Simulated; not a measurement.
# H5Cs2SiBe2, r2SCAN: a self-consistent calculation at fixed positions

Program: an electronic-structure code (development build), plane waves with its own PAW datasets. The cell is a crystal's, with a point defect. It was generated, and needn't be a real material.

## Input

Lengths are in Å, energies in eV and positions fractional. Keys for the starting density, mixing and convergence are left out.

```yaml
crystal:
  lattice:
    - [4.983301, 0.066915, -0.065964]
    - [0.07793, 6.040723, -0.077977]
    - [-2.462993, -0.129806, 7.560227]
  atoms:
    - { symbol: H, position: [0.934678, 0.247651, 0.659201] }
    - { symbol: H, position: [0.108549, 0.734803, 0.354928] }
    - { symbol: Cs, position: [0.187796, 0.75535, 0.764332] }
    - { symbol: Cs, position: [0.833306, 0.255302, 0.240533] }
    - { symbol: H, position: [0.684222, 0.440374, 0.81967] }
    - { symbol: H, position: [0.270893, 0.948177, 0.160109] }
    - { symbol: Si, position: [0.292303, 0.546107, 0.165492] }
    - { symbol: H, position: [0.694503, 0.058686, 0.81491] }
    - { symbol: Be, position: [0.767762, 0.24799, 0.760621] }
    - { symbol: Be, position: [0.216856, 0.74006, 0.237467] }
kpoints:
  mp_grid: { grid: [4, 3, 3], shift: [0.0, 0.5, 0.5] }
magnetization:
  spin_polarized: false
scf:
  occupations: { method: fermi_dirac, width: 0.0976 }
  lower_state_search: "off"
hamiltonian:
  pseudopotentials: { kind: paw }
  xc: r2scan
basis:
  ecutwfc: 500
```

## Result

- Free energy: -12267.6703 eV per cell, -1226.7670 eV per atom (its zero depends on the PAW datasets)
- Energy extrapolated to zero smearing: -12267.6232 eV per cell
- Valence electrons: 31
- k-points at the start of the run: 19
- Spin: not polarised

Electrons near each atom are the smooth valence density's integral over a sphere (radii in Å: H 0.66, Cs 1.40, Si 1.40, Be 1.31). The spheres may overlap, only waves up to 11 Å⁻¹ are summed, and the values aren't ionic charges.

| Atom | Electrons |
|---|---|
| H 1 | 0.73 |
| H 2 | 0.72 |
| Cs 3 | 6.68 |
| Cs 4 | 6.70 |
| H 5 | 0.72 |
| H 6 | 0.61 |
| Si 7 | 3.52 |
| H 8 | 0.73 |
| Be 9 | 2.46 |
| Be 10 | 3.29 |

Long-wave Fourier components of the smooth valence density, as its integral over the cell times exp(-iG·r), in electrons:

| h k l | d, Å | Re | Im |
|---|---|---|---|
| 0 0 1 | 7.525 | 3.25 | -1.78 |
| 0 1 0 | 6.038 | -2.12 | 0.57 |
| 0 1 -1 | 4.769 | 4.72 | -1.52 |
| 1 0 -1 | 4.742 | -3.28 | -0.37 |
| 1 0 0 | 4.717 | 5.44 | -1.90 |
| 0 1 1 | 4.652 | -5.88 | 2.18 |
| 1 1 -1 | 3.791 | 2.80 | 0.82 |
| 0 0 2 | 3.763 | -13.6 | -0.68 |
| 1 1 0 | 3.748 | 12.1 | 0.21 |
| 1 -1 0 | 3.687 | -11.4 | 1.16 |
| 1 -1 -1 | 3.671 | -4.01 | -0.07 |
| 1 0 -2 | 3.551 | -1.72 | 0.73 |
| 1 0 1 | 3.519 | 0.21 | -1.03 |
| 0 1 -2 | 3.230 | 1.66 | -0.23 |

This state isn't known to be the ground state.
